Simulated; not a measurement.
# Zn2Cd6, a composed functional: a self-consistent calculation at fixed positions

Program: an electronic-structure code (development build), plane waves with its own PAW datasets. The cell is a known structure type with other elements put in, then strained and with its atoms displaced. It was generated, and needn't be a real material.

## Input

Lengths are in Å, energies in eV and positions fractional. Keys for the starting density, mixing and convergence are left out.

```yaml
crystal:
  lattice:
    - [6.179681, -0.081973, 0.022152]
    - [-3.160831, 5.446257, 0.013144]
    - [0.017928, 0.022634, 5.248287]
  atoms:
    - { symbol: Zn, position: [0.342627, 0.660803, 0.264978] }
    - { symbol: Zn, position: [0.677199, 0.341709, 0.724985] }
    - { symbol: Cd, position: [0.802221, 0.639665, 0.259458] }
    - { symbol: Cd, position: [0.149103, 0.842282, 0.742002] }
    - { symbol: Cd, position: [0.360848, 0.197018, 0.2828] }
    - { symbol: Cd, position: [0.173964, 0.333759, 0.776532] }
    - { symbol: Cd, position: [0.841646, 0.186655, 0.247333] }
    - { symbol: Cd, position: [0.655987, 0.83484, 0.743953] }
kpoints:
  mp_grid: { grid: [4, 4, 4], shift: [0.5, 0.5, 0.0] }
magnetization:
  spin_polarized: false
scf:
  occupations: { method: fermi_dirac }
  lower_state_search: "off"
hamiltonian:
  pseudopotentials: { kind: paw }
  xc: { exchange: r2scan, correlation: pbesol }
basis:
  ecutwfc: 500
```

## Result

- Free energy: -56321.7900 eV per cell, -7040.2238 eV per atom (its zero depends on the PAW datasets)
- Energy extrapolated to zero smearing: -56321.7495 eV per cell
- Valence electrons: 144
- k-points at the start of the run: 32
- Spin: not polarised

Electrons near each atom are the smooth valence density's integral over a sphere (radii in Å: Zn 1.40, Cd 1.40). The spheres may overlap, only waves up to 11 Å⁻¹ are summed, and the values aren't ionic charges.

| Atom | Electrons |
|---|---|
| Zn 1 | 11.01 |
| Zn 2 | 11.05 |
| Cd 3 | 18.72 |
| Cd 4 | 18.67 |
| Cd 5 | 18.73 |
| Cd 6 | 18.71 |
| Cd 7 | 18.70 |
| Cd 8 | 18.70 |

Long-wave Fourier components of the smooth valence density, as its integral over the cell times exp(-iG·r), in electrons:

| h k l | d, Å | Re | Im |
|---|---|---|---|
| 1 -1 0 | 5.426 | 9.29 | -0.76 |
| 0 1 0 | 5.404 | -0.42 | -4.52 |
| 1 0 0 | 5.303 | 2.06 | 3.34 |
| 0 0 1 | 5.248 | -5.55 | 0.05 |
| 0 1 1 | 3.782 | -14.8 | 6.62 |
| 1 -1 1 | 3.776 | -8.65 | 7.92 |
| 1 -1 -1 | 3.769 | 9.18 | 5.07 |
| 1 0 1 | 3.750 | 16.7 | 3.94 |
| 0 1 -1 | 3.748 | 12.6 | -8.25 |
| 1 0 -1 | 3.711 | -8.57 | -5.80 |
| 1 -2 0 | 3.148 | -10.1 | 0.01 |
| 2 -1 0 | 3.089 | -9.98 | -4.10 |
| 1 1 0 | 3.077 | -8.72 | -3.03 |
| 2 -2 0 | 2.713 | -47.7 | -3.55 |

This state isn't known to be the ground state.
